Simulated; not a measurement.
# Pt4Sn4Hf4, r2SCAN: a self-consistent calculation at fixed positions

Program: an electronic-structure code (development build), plane waves with its own PAW datasets. The cell is disordered. It was generated, and needn't be a real material.

## Input

Lengths are in Å, energies in eV and positions fractional. Keys for the starting density, mixing and convergence are left out.

```yaml
crystal:
  lattice:
    - [6.859017, -0.457295, -1.056271]
    - [-0.863537, 4.746496, -0.7878]
    - [-0.12631, 0.688228, 7.717052]
  atoms:
    - { symbol: Pt, position: [0.77784, 0.735776, 0.35884] }
    - { symbol: Pt, position: [0.169849, 0.97692, 0.079445] }
    - { symbol: Pt, position: [0.270689, 0.457512, 0.288207] }
    - { symbol: Pt, position: [0.142933, 0.691249, 0.631637] }
    - { symbol: Sn, position: [0.559536, 0.037294, 0.180097] }
    - { symbol: Sn, position: [0.247419, 0.213829, 0.574632] }
    - { symbol: Sn, position: [0.499154, 0.888487, 0.505395] }
    - { symbol: Sn, position: [0.890009, 0.276433, 0.425787] }
    - { symbol: Hf, position: [0.652904, 0.480783, 0.712217] }
    - { symbol: Hf, position: [0.329762, 0.49644, 0.937698] }
    - { symbol: Hf, position: [0.929096, 0.067717, 0.76195] }
    - { symbol: Hf, position: [0.888833, 0.441605, 0.079566] }
kpoints:
  mp_grid: { grid: [3, 4, 3], shift: [0.5, 0.5, 0.0] }
magnetization:
  spin_polarized: false
scf:
  occupations: { method: fermi_dirac }
  lower_state_search: "off"
hamiltonian:
  pseudopotentials: { kind: paw }
  xc: r2scan
basis:
  ecutwfc: 500
```

## Result

- Free energy: -137232.7131 eV per cell, -11436.0594 eV per atom (its zero depends on the PAW datasets)
- Energy extrapolated to zero smearing: -137232.5718 eV per cell
- Valence electrons: 232
- k-points at the start of the run: 18
- Spin: not polarised

Electrons near each atom are the smooth valence density's integral over a sphere (radii in Å: Pt 1.40, Sn 1.40, Hf 1.40). The spheres may overlap, only waves up to 11 Å⁻¹ are summed, and the values aren't ionic charges.

| Atom | Electrons |
|---|---|
| Pt 1 | 17.23 |
| Pt 2 | 17.04 |
| Pt 3 | 17.14 |
| Pt 4 | 17.20 |
| Sn 5 | 12.49 |
| Sn 6 | 12.79 |
| Sn 7 | 12.59 |
| Sn 8 | 12.78 |
| Hf 9 | 23.99 |
| Hf 10 | 23.84 |
| Hf 11 | 24.03 |
| Hf 12 | 23.89 |

Long-wave Fourier components of the smooth valence density, as the integral over the cell of the density times exp(-iG·r), in electrons:

| h k l | d, Å | Re | Im |
|---|---|---|---|
| 0 0 1 | 7.583 | -1.26 | 9.55 |
| 1 0 0 | 6.666 | 19.1 | -2.90 |
| 1 0 -1 | 5.569 | 8.96 | -17.4 |
| 0 1 0 | 4.745 | -30.1 | -10.3 |
| 1 0 1 | 4.586 | 5.41 | -8.74 |
| 1 -1 0 | 4.370 | 8.44 | 13.6 |
| 0 1 -1 | 4.243 | -18.6 | -8.40 |
| 0 1 1 | 3.833 | -10.5 | -13.9 |
| 1 -1 -1 | 3.824 | -7.00 | -27.5 |
| 0 0 2 | 3.792 | -5.87 | -22.0 |
| 1 -1 1 | 3.749 | -0.72 | 21.5 |
| 1 0 -2 | 3.609 | 5.15 | -18.6 |
| 1 1 0 | 3.504 | 12.1 | -10.3 |
| 1 1 -1 | 3.431 | 14.8 | -49.0 |

This state isn't known to be the ground state.
